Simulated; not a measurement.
# LiMg3, PBE: a self-consistent calculation at fixed positions

Program: an electronic-structure code (development build), plane waves with its own PAW datasets. The cell is a known structure type with other elements put in, then strained and with its atoms displaced. It was generated, and needn't be a real material.

## Input

Lengths are in Å, energies in eV and positions fractional. Keys for the starting density, mixing and convergence are left out.

```yaml
crystal:
  lattice:
    - [0.002374, 4.467819, 0.028222]
    - [4.491106, 0.002374, -0.00187]
    - [2.248553, 2.207754, -4.301233]
  atoms:
    - { symbol: Li, position: [0.927658, 0.026891, 0.019647] }
    - { symbol: Mg, position: [0.41492, 0.497539, 0.024786] }
    - { symbol: Mg, position: [0.211315, 0.727538, 0.54547] }
    - { symbol: Mg, position: [0.729749, 0.186245, 0.597717] }
kpoints:
  mp_grid: { grid: [5, 5, 4], shift: [0.5, 0.5, 0.5] }
magnetization:
  spin_polarized: false
scf:
  occupations: { method: gaussian, width: 0.0272 }
  lower_state_search: "off"
hamiltonian:
  pseudopotentials: { kind: paw }
  xc: pbe
basis:
  ecutwfc: 420
```

## Result

- Free energy: -5975.7525 eV per cell, -1493.9381 eV per atom (its zero depends on the PAW datasets)
- Energy extrapolated to zero smearing: -5975.7521 eV per cell
- Valence electrons: 33
- k-points at the start of the run: 50
- Spin: not polarised

Electrons near each atom are the smooth valence density's integral over a sphere (radii in Å: Li 1.40, Mg 1.40). The spheres may overlap, only waves up to 11 Å⁻¹ are summed, and the values aren't ionic charges.

| Atom | Electrons |
|---|---|
| Li 1 | 2.65 |
| Mg 2 | 8.91 |
| Mg 3 | 8.89 |
| Mg 4 | 8.91 |

Long-wave Fourier components of the smooth valence density, as its integral over the cell times exp(-iG·r), in electrons:

| h k l | d, Å | Re | Im |
|---|---|---|---|
| 0 0 1 | 4.314 | -4.19 | 5.50 |
| 1 0 0 | 3.988 | -3.98 | -2.93 |
| 0 1 1 | 3.985 | -5.27 | 0.39 |
| 0 1 0 | 3.982 | -3.83 | 0.07 |
| 1 0 1 | 3.947 | -8.71 | -1.32 |
| 1 1 1 | 3.169 | -5.86 | 3.01 |
| 1 -1 0 | 3.166 | -6.35 | 5.92 |
| 1 1 0 | 2.564 | 18.9 | 9.63 |
| 1 -1 -1 | 2.564 | 18.6 | 9.88 |
| 1 1 2 | 2.544 | 19.4 | -3.81 |
| 1 -1 1 | 2.541 | 18.0 | -3.15 |
| 1 0 -1 | 2.432 | -2.47 | -2.34 |
| 0 1 2 | 2.423 | -6.62 | 2.67 |
| 0 1 -1 | 2.421 | -7.41 | -3.58 |

This state isn't known to be the ground state.
